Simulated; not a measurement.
# Si4Mg4La2, HSE06: a self-consistent calculation at fixed positions

Program: an electronic-structure code (development build), plane waves with its own PAW datasets. The cell is a known structure type with other elements put in, at an estimated volume. It was generated, and needn't be a real material.

## Input

Lengths are in Å, energies in eV and positions fractional. Keys for the starting density, mixing and convergence are left out.

```yaml
crystal:
  lattice:
    - [0.0, 4.190083, 0.0]
    - [4.281703, 0.0, 0.0]
    - [2.140852, 2.095042, -10.632998]
  atoms:
    - { symbol: Si, position: [0.606, 0.356, 0.288] }
    - { symbol: Si, position: [0.394, 0.644, 0.712] }
    - { symbol: Mg, position: [0.9629, 0.7129, 0.5742] }
    - { symbol: Mg, position: [0.0371, 0.2871, 0.4258] }
    - { symbol: Mg, position: [0.4619, 0.2119, 0.5762] }
    - { symbol: Mg, position: [0.5381, 0.7881, 0.4238] }
    - { symbol: La, position: [0.165, 0.915, 0.17] }
    - { symbol: La, position: [0.835, 0.085, 0.83] }
    - { symbol: Si, position: [0.716, 0.466, 0.068] }
    - { symbol: Si, position: [0.284, 0.534, 0.932] }
kpoints:
  mp_grid: { grid: [3, 3, 1], shift: [0, 0, 0] }
magnetization:
  spin_polarized: false
scf:
  occupations: { method: fermi_dirac, width: 0.1028 }
hamiltonian:
  pseudopotentials: { kind: paw }
  xc: hse06
basis:
  ecutwfc: 420
```

## Result

The hybrid ran on the mesh above. Its free energy and density were then corrected to a 5×4×2 mesh, by adding the change that a PBE run showed between the two meshes.

- Free energy: -22752.7357 eV per cell, -2275.2736 eV per atom (its zero depends on the PAW datasets)
- Valence electrons: 78
- k-points at the start of the run: 5
- Spin: not polarised

Electrons near each atom are the smooth valence density's integral over a sphere (radii in Å: Si 1.40, Mg 1.40, La 1.40). The spheres may overlap, only waves up to 11 Å⁻¹ are summed, and the values aren't ionic charges.

| Atom | Electrons |
|---|---|
| Si 1 | 3.57 |
| Si 2 | 3.57 |
| Mg 3 | 9.38 |
| Mg 4 | 9.38 |
| Mg 5 | 9.37 |
| Mg 6 | 9.37 |
| La 7 | 8.20 |
| La 8 | 8.20 |
| Si 9 | 3.42 |
| Si 10 | 3.42 |

Long-wave Fourier components of the smooth valence density, as its integral over the cell times exp(-iG·r), in electrons:

| h k l | d, Å | Re | Im |
|---|---|---|---|
| 0 0 1 | 10.633 | -19.8 | 0.00 |
| 0 0 2 | 5.316 | 10.9 | 0.00 |
| 0 1 0 | 4.197 | 4.12 | 0.00 |
| 0 1 1 | 4.197 | 4.12 | 0.00 |
| 1 0 0 | 4.111 | 2.06 | 0.00 |
| 1 0 1 | 4.111 | -2.05 | 0.00 |
| 0 1 -1 | 3.665 | -0.03 | 0.00 |
| 0 1 2 | 3.665 | -0.03 | 0.00 |
| 1 0 -1 | 3.607 | 6.82 | 0.00 |
| 1 0 2 | 3.607 | -6.82 | 0.00 |
| 0 0 3 | 3.544 | -11.7 | 0.00 |
| 0 1 3 | 3.018 | -7.48 | 0.00 |
| 0 1 -2 | 3.018 | -7.49 | 0.00 |
| 1 0 3 | 2.985 | -4.27 | 0.00 |

This state isn't known to be the ground state.
